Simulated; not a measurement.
# K2As2Zn2, r2SCAN +U with spin-orbit coupling: a self-consistent calculation at fixed positions

Program: an electronic-structure code (development build), plane waves with its own PAW datasets. The cell is a known structure type with other elements put in, then strained and with its atoms displaced. It was generated, and needn't be a real material.

## Input

Lengths are in Å, energies in eV and positions fractional. Keys for the starting density, mixing and convergence are left out.

```yaml
crystal:
  lattice:
    - [4.576626, -0.011844, 0.000316]
    - [-0.011844, 4.617598, -0.013213]
    - [0.000554, -0.023181, 7.924554]
  atoms:
    - { symbol: K, position: [0.035878, 0.520918, 0.643116] }
    - { symbol: K, position: [0.525796, 0.969558, 0.372519] }
    - { symbol: As, position: [0.017011, 0.462426, 0.18998] }
    - { symbol: As, position: [0.517653, 0.037874, 0.817184] }
    - { symbol: Zn, position: [0.002416, 0.976451, 0.983315] }
    - { symbol: Zn, position: [0.486836, 0.452752, 0.991497] }
kpoints:
  mp_grid: { grid: [4, 4, 3], shift: [0.5, 0.5, 0.0] }
magnetization:
  noncollinear: true
  spin_orbit: true
scf:
  occupations: { method: cold, width: 0.2544 }
hamiltonian:
  pseudopotentials: { kind: paw_fr }
  xc: r2scan
  hubbard:
    projectors: all-electron-ortho-atomic
    sites: [{ species: Zn, l: d, u: 2.9, j: 0.55 }]
basis:
  ecutwfc: 500
```

## Result

- Free energy: -19456.6523 eV per cell, -3242.7754 eV per atom (its zero depends on the PAW datasets)
- Energy extrapolated to zero smearing: -19456.6523 eV per cell
- Valence electrons: 72
- k-points at the start of the run: 24
- Spin: spinor wavefunctions, with every site's spin moment under 0.01 μB

Electrons near each atom are the smooth valence density's integral over a sphere (radii in Å: K 1.40, As 1.40, Zn 1.40). The spheres may overlap, only waves up to 11 Å⁻¹ are summed, and the values aren't ionic charges.

| Atom | Electrons |
|---|---|
| K 1 | 7.83 |
| K 2 | 7.83 |
| As 3 | 13.94 |
| As 4 | 14.10 |
| Zn 5 | 10.99 |
| Zn 6 | 11.09 |

Eigenvalues of the Hubbard occupation matrices (spin and orbital together):

- Zn 5 3d: 1.00 1.00 1.00 1.00 1.00 1.00 1.00 1.00 1.00 1.00
- Zn 6 3d: 1.00 1.00 1.00 1.00 1.00 1.00 1.00 1.00 1.00 1.00

Long-wave Fourier components of the smooth valence density, as the integral over the cell of the density times exp(-iG·r), in electrons:

| h k l | d, Å | Re | Im |
|---|---|---|---|
| 0 0 1 | 7.925 | 22.9 | 2.00 |
| 0 1 0 | 4.617 | 0.27 | -5.24 |
| 1 0 0 | 4.577 | -0.05 | -1.35 |
| 0 1 -1 | 4.000 | 0.12 | -17.5 |
| 0 1 1 | 3.980 | 0.54 | 7.77 |
| 1 0 1 | 3.963 | -0.51 | -12.8 |
| 1 0 -1 | 3.963 | 0.55 | 11.5 |
| 0 0 2 | 3.962 | 0.57 | 3.89 |
| 1 -1 0 | 3.259 | -13.8 | 1.30 |
| 1 1 0 | 3.242 | -14.1 | 8.45 |
| 1 -1 1 | 3.018 | 20.9 | -3.52 |
| 0 1 -2 | 3.016 | 1.89 | -22.9 |
| 1 -1 -1 | 3.010 | 9.93 | -4.40 |
| 1 1 -1 | 3.005 | 21.2 | 2.32 |

This state isn't known to be the ground state.
